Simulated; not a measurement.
# Ga2B2O6Be, PBE: a self-consistent calculation at fixed positions

Program: an electronic-structure code (development build), plane waves with its own PAW datasets. The cell is a crystal's, with a point defect. It was generated, and needn't be a real material.

## Input

Lengths are in Å, energies in eV and positions fractional. Keys for the starting density, mixing and convergence are left out.

```yaml
crystal:
  lattice:
    - [2.287409, 3.965432, -0.024731]
    - [-2.281397, 3.961962, 0.003248]
    - [-0.030961, -2.655301, 4.750375]
  atoms:
    - { symbol: Ga, position: [0.020206, 0.007883, 0.002859] }
    - { symbol: Ga, position: [0.513933, 0.48168, 0.483328] }
    - { symbol: B, position: [0.244374, 0.253, 0.739973] }
    - { symbol: B, position: [0.73568, 0.724782, 0.222091] }
    - { symbol: O, position: [0.513854, 0.260705, 0.754197] }
    - { symbol: O, position: [0.962513, 0.574235, 0.770398] }
    - { symbol: O, position: [0.269005, 0.956254, 0.763381] }
    - { symbol: O, position: [0.442558, 0.735158, 0.239891] }
    - { symbol: O, position: [0.058874, 0.441856, 0.248752] }
    - { symbol: O, position: [0.727484, 0.048338, 0.230182] }
    - { symbol: Be, position: [0.596574, 0.844739, 0.954943] }
kpoints:
  mp_grid: { grid: [5, 5, 4], shift: [0.0, 0.5, 0.0] }
magnetization:
  spin_polarized: false
scf:
  occupations: { method: fermi_dirac }
  lower_state_search: "off"
hamiltonian:
  pseudopotentials: { kind: paw }
  xc: pbe
basis:
  ecutwfc: 420
```

## Result

- Free energy: -11373.0782 eV per cell, -1033.9162 eV per atom (its zero depends on the PAW datasets)
- Energy extrapolated to zero smearing: -11373.0526 eV per cell
- Valence electrons: 70
- k-points at the start of the run: 51
- Spin: not polarised

Electrons near each atom are the smooth valence density's integral over a sphere (radii in Å: Ga 1.40, B 1.15, O 0.95, Be 1.31). The spheres may overlap, only waves up to 11 Å⁻¹ are summed, and the values aren't ionic charges.

| Atom | Electrons |
|---|---|
| Ga 1 | 13.04 |
| Ga 2 | 12.81 |
| B 3 | 6.20 |
| B 4 | 5.59 |
| O 5 | 6.08 |
| O 6 | 5.95 |
| O 7 | 6.13 |
| O 8 | 5.97 |
| O 9 | 5.94 |
| O 10 | 6.03 |
| Be 11 | 6.20 |

Long-wave Fourier components of the smooth valence density, as its integral over the cell times exp(-iG·r), in electrons:

| h k l | d, Å | Re | Im |
|---|---|---|---|
| 0 0 1 | 4.743 | 3.87 | -1.11 |
| 1 1 -1 | 3.824 | -0.42 | 0.37 |
| 0 1 0 | 3.819 | -0.29 | -0.37 |
| 1 0 0 | 3.803 | -2.53 | -1.72 |
| 1 0 -1 | 3.480 | 11.0 | -1.67 |
| 1 1 0 | 3.455 | 10.1 | -0.67 |
| 0 1 -1 | 3.446 | 14.0 | 0.52 |
| 0 1 1 | 2.655 | 21.6 | 2.90 |
| 1 1 -2 | 2.655 | 21.6 | -3.14 |
| 1 0 1 | 2.629 | 22.1 | -0.33 |
| 0 0 2 | 2.371 | -7.67 | 1.32 |
| 1 0 -2 | 2.326 | -0.14 | 2.35 |
| 1 1 1 | 2.306 | -1.52 | -3.62 |
| 0 1 -2 | 2.301 | 0.47 | 1.74 |

This state isn't known to be the ground state.
